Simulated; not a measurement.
# SnPd, PBE: a self-consistent calculation at fixed positions

Program: an electronic-structure code (development build), plane waves with its own PAW datasets. The cell is a known structure type with other elements put in, then strained and with its atoms displaced. It was generated, and needn't be a real material.

## Input

Lengths are in Å, energies in eV and positions fractional. Keys for the starting density, mixing and convergence are left out.

```yaml
crystal:
  lattice:
    - [3.773248, -0.009527, 0.029455]
    - [-0.009527, 3.680751, 0.008369]
    - [0.029455, 0.008369, 3.726652]
  atoms:
    - { symbol: Sn, position: [0.494249, 0.493709, 0.492595] }
    - { symbol: Pd, position: [0.025807, 0.003468, 0.030394] }
kpoints:
  mp_grid: { grid: [5, 5, 5], shift: [0.5, 0.5, 0.5] }
magnetization:
  spin_polarized: false
scf:
  occupations: { method: fermi_dirac }
  lower_state_search: "off"
hamiltonian:
  pseudopotentials: { kind: paw }
  xc: pbe
basis:
  ecutwfc: 420
```

## Result

- Free energy: -12996.9734 eV per cell, -6498.4867 eV per atom (its zero depends on the PAW datasets)
- Energy extrapolated to zero smearing: -12996.9463 eV per cell
- Valence electrons: 32
- k-points at the start of the run: 63
- Spin: not polarised

Electrons near each atom are the smooth valence density's integral over a sphere (radii in Å: Sn 1.40, Pd 1.40). The spheres may overlap, only waves up to 11 Å⁻¹ are summed, and the values aren't ionic charges.

| Atom | Electrons |
|---|---|
| Sn 1 | 11.97 |
| Pd 2 | 16.98 |

Long-wave Fourier components of the smooth valence density, as its integral over the cell times exp(-iG·r), in electrons:

| h k l | d, Å | Re | Im |
|---|---|---|---|
| 1 0 0 | 3.773 | 3.80 | -2.55 |
| 0 0 1 | 3.726 | 3.72 | -3.01 |
| 0 1 0 | 3.681 | 3.95 | -0.67 |
| 1 0 1 | 2.672 | 17.1 | -3.07 |
| 1 -1 0 | 2.642 | 17.5 | -1.49 |
| 1 0 -1 | 2.631 | 17.5 | 0.23 |
| 1 1 0 | 2.628 | 17.3 | -1.37 |
| 0 1 1 | 2.625 | 17.2 | -1.59 |
| 0 1 -1 | 2.613 | 17.3 | 1.70 |
| 1 -1 1 | 2.163 | 2.05 | -2.94 |
| 1 1 1 | 2.162 | 1.96 | -3.73 |
| 1 -1 -1 | 2.147 | 2.47 | 0.70 |
| 1 1 -1 | 2.133 | 2.45 | -0.11 |
| 2 0 0 | 1.886 | 11.3 | -1.82 |

This state isn't known to be the ground state.
